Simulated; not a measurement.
# O6W2, r2SCAN: a self-consistent calculation at fixed positions

Program: an electronic-structure code (development build), plane waves with its own PAW datasets. The cell matches entry 1521534 of the Crystallography Open Database, at 1.000 times its volume per atom.

## Input

Lengths are in Å, energies in eV and positions fractional. Keys for the starting density, mixing and convergence are left out.

```yaml
crystal:
  lattice:
    - [5.558, 0.0, 0.0]
    - [0.0, 5.558, 0.0]
    - [0.0, 0.0, 3.745]
  atoms:
    - { symbol: O, position: [0.25, 0.25, 0.478] }
    - { symbol: O, position: [0.75, 0.75, 0.522] }
    - { symbol: W, position: [0.25, 0.25, 0.9271], spin: 1.0 }
    - { symbol: W, position: [0.75, 0.75, 0.0729], spin: 1.0 }
    - { symbol: O, position: [0.0, 0.0, 0.0] }
    - { symbol: O, position: [0.5, 0.0, 0.0] }
    - { symbol: O, position: [0.5, 0.5, 0.0] }
    - { symbol: O, position: [0.0, 0.5, 0.0] }
kpoints:
  mp_grid: { grid: [3, 3, 5], shift: [0.0, 0.0, 0.0] }
magnetization:
  spin_polarized: true
scf:
  occupations: { method: fermi_dirac, width: 0.0235 }
hamiltonian:
  pseudopotentials: { kind: paw }
  xc: r2scan
basis:
  ecutwfc: 500
```

## Result

- Free energy: -24207.6068 eV per cell, -3025.9508 eV per atom (its zero depends on the PAW datasets)
- Energy extrapolated to zero smearing: -24207.6068 eV per cell
- Valence electrons: 64
- k-points at the start of the run: 9
- Spin: collinear, with every site's spin moment under 0.01 μB

Electrons near each atom are the smooth valence density's integral over a sphere (radii in Å: O 0.95, W 1.40). The spheres may overlap, only waves up to 11 Å⁻¹ are summed, and the values aren't ionic charges.

| Atom | Electrons |
|---|---|
| O 1 | 5.95 |
| O 2 | 5.95 |
| W 3 | 13.38 |
| W 4 | 13.38 |
| O 5 | 5.73 |
| O 6 | 5.73 |
| O 7 | 5.73 |
| O 8 | 5.73 |

Long-wave Fourier components of the smooth valence density, as its integral over the cell times exp(-iG·r), in electrons:

| h k l | d, Å | Re | Im |
|---|---|---|---|
| 1 1 0 | 3.930 | -27.9 | 0.00 |
| 1 -1 0 | 3.930 | 27.9 | 0.00 |
| 0 0 1 | 3.745 | 25.6 | 0.00 |
| 0 1 1 | 3.106 | 5.29 | 0.00 |
| 0 1 -1 | 3.106 | -5.29 | 0.00 |
| 1 0 1 | 3.106 | 5.29 | 0.00 |
| 1 0 -1 | 3.106 | -5.29 | 0.00 |
| 0 2 0 | 2.779 | -4.38 | 0.00 |
| 2 0 0 | 2.779 | -4.38 | 0.00 |
| 1 1 1 | 2.711 | -2.93 | 0.00 |
| 1 1 -1 | 2.711 | -2.93 | 0.00 |
| 1 -1 1 | 2.711 | 2.93 | 0.00 |
| 1 -1 -1 | 2.711 | 2.93 | 0.00 |
| 0 2 1 | 2.232 | 12.2 | 0.00 |

This state isn't known to be the ground state.
